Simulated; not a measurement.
# ReSb, a composed functional: a self-consistent calculation at fixed positions

Program: an electronic-structure code (development build), plane waves with its own PAW datasets. The cell is a known structure type with other elements put in, at an estimated volume. It was generated, and needn't be a real material.

## Input

Lengths are in Å, energies in eV and positions fractional. Keys for the starting density, mixing and convergence are left out.

```yaml
crystal:
  lattice:
    - [0.0, 3.060726, 3.060726]
    - [3.060726, 0.0, 3.060726]
    - [3.060726, 3.060726, 0.0]
  atoms:
    - { symbol: Re, position: [0.0, 0.0, 0.0], spin: 2.0 }
    - { symbol: Sb, position: [0.25, 0.25, 0.25] }
kpoints:
  mp_grid: { grid: [5, 5, 5], shift: [0, 0, 0] }
magnetization:
  spin_polarized: true
scf:
  occupations: { method: fermi_dirac }
hamiltonian:
  pseudopotentials: { kind: paw }
  xc: { exchange: pbesol, correlation: pbesol, exx: { coeff: 0.393 } }
basis:
  ecutwfc: 420
```

## Result

- Free energy: -17236.2825 eV per cell, -8618.1413 eV per atom (its zero depends on the PAW datasets)
- Energy extrapolated to zero smearing: -17236.2751 eV per cell
- Valence electrons: 30
- k-points at the start of the run: 10
- Spin: collinear
- Total spin moment of the cell: about 2.7 μB

Electrons near each atom are the smooth valence density's integral over a sphere (radii in Å: Re 1.40, Sb 1.40). The spheres may overlap, only waves up to 11 Å⁻¹ are summed, and the values aren't ionic charges. The spin moments are the program's own, from other spheres that don't overlap.

| Atom | Electrons | Spin moment, μB |
|---|---|---|
| Re 1 | 13.43 | 2.25 |
| Sb 2 | 13.36 | -0.14 |

Long-wave Fourier components of the smooth valence density, as its integral over the cell times exp(-iG·r), in electrons:

| h k l | d, Å | Re | Im |
|---|---|---|---|
| 0 0 1 | 3.534 | 9.50 | -9.99 |
| 0 1 0 | 3.534 | 9.50 | -9.99 |
| 1 0 0 | 3.534 | 9.50 | -9.99 |
| 1 1 1 | 3.534 | 9.50 | 9.99 |
| 0 1 1 | 3.061 | -0.72 | 0.00 |
| 1 0 1 | 3.061 | -0.72 | 0.00 |
| 1 1 0 | 3.061 | -0.72 | 0.00 |
| 0 1 -1 | 2.164 | 11.7 | 0.00 |
| 1 0 -1 | 2.164 | 11.7 | 0.00 |
| 1 1 2 | 2.164 | 11.7 | 0.00 |
| 1 2 1 | 2.164 | 11.7 | 0.00 |
| 1 -1 0 | 2.164 | 11.7 | 0.00 |
| 2 1 1 | 2.164 | 11.7 | 0.00 |
| 0 1 2 | 1.846 | 3.85 | 5.22 |

This state isn't known to be the ground state.
